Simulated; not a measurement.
# Ca4H4Br4, r2SCAN: a self-consistent calculation at fixed positions

Program: an electronic-structure code (development build), plane waves with its own PAW datasets. The cell is a known structure type with other elements put in, at an estimated volume, with no exact symmetry. It was generated, and needn't be a real material.

## Input

Lengths are in Å, energies in eV and positions fractional. Keys for the starting density, mixing and convergence are left out.

```yaml
crystal:
  lattice:
    - [7.62086911, -0.01767655, 0.00324107]
    - [-0.00883827, 3.79893142, -0.00228172]
    - [0.00332252, -0.00468009, 7.78903364]
  atoms:
    - { symbol: Ca, position: [0.998614, 0.454641, 0.118857] }
    - { symbol: Ca, position: [0.51583, 0.480545, 0.151019] }
    - { symbol: Ca, position: [0.239667, 0.96285, 0.849767] }
    - { symbol: Ca, position: [0.759985, 0.023478, 0.849207] }
    - { symbol: H, position: [0.00481, 0.006963, 0.004994] }
    - { symbol: H, position: [0.494096, 0.94087, 0.000998] }
    - { symbol: H, position: [0.23823, 0.49456, 0.984183] }
    - { symbol: H, position: [0.721495, 0.533602, 0.009328] }
    - { symbol: Br, position: [0.014336, 0.534433, 0.668145] }
    - { symbol: Br, position: [0.483912, 0.463455, 0.648592] }
    - { symbol: Br, position: [0.266212, 0.008717, 0.361184] }
    - { symbol: Br, position: [0.778787, 0.094019, 0.321429] }
kpoints:
  mp_grid: { grid: [3, 5, 3], shift: [0.0, 0.0, 0.0] }
magnetization:
  spin_polarized: false
scf:
  occupations: { method: gaussian, width: 0.0241 }
  lower_state_search: "off"
hamiltonian:
  pseudopotentials: { kind: paw }
  xc: r2scan
basis:
  ecutwfc: 500
```

## Result

- Free energy: -18538.2916 eV per cell, -1544.8576 eV per atom (its zero depends on the PAW datasets)
- Energy extrapolated to zero smearing: -18538.2916 eV per cell
- Valence electrons: 72
- k-points at the start of the run: 23
- Spin: not polarised

Electrons near each atom are the smooth valence density's integral over a sphere (radii in Å: Ca 1.40, H 0.66, Br 1.40). The spheres may overlap, only waves up to 11 Å⁻¹ are summed, and the values aren't ionic charges.

| Atom | Electrons |
|---|---|
| Ca 1 | 8.57 |
| Ca 2 | 8.49 |
| Ca 3 | 8.51 |
| Ca 4 | 8.40 |
| H 5 | 0.75 |
| H 6 | 0.70 |
| H 7 | 0.72 |
| H 8 | 0.73 |
| Br 9 | 6.16 |
| Br 10 | 6.12 |
| Br 11 | 6.11 |
| Br 12 | 6.18 |

Long-wave Fourier components of the smooth valence density, as its integral over the cell times exp(-iG·r), in electrons:

| h k l | d, Å | Re | Im |
|---|---|---|---|
| 0 0 1 | 7.789 | 12.6 | 1.16 |
| 1 0 0 | 7.621 | 1.49 | -0.46 |
| 1 0 1 | 5.449 | 4.59 | 3.83 |
| 1 0 -1 | 5.445 | -0.14 | 0.43 |
| 0 0 2 | 3.894 | -8.95 | -0.44 |
| 2 0 0 | 3.810 | 0.26 | 0.71 |
| 0 1 0 | 3.799 | -0.50 | -4.25 |
| 1 0 2 | 3.469 | 2.16 | -0.62 |
| 1 0 -2 | 3.467 | -0.17 | -2.54 |
| 2 0 1 | 3.424 | 1.69 | -9.57 |
| 2 0 -1 | 3.422 | 0.02 | 5.15 |
| 0 1 -1 | 3.416 | 3.56 | -7.24 |
| 0 1 1 | 3.413 | -4.93 | 7.48 |
| 1 -1 0 | 3.406 | -2.75 | -0.51 |

This state isn't known to be the ground state.
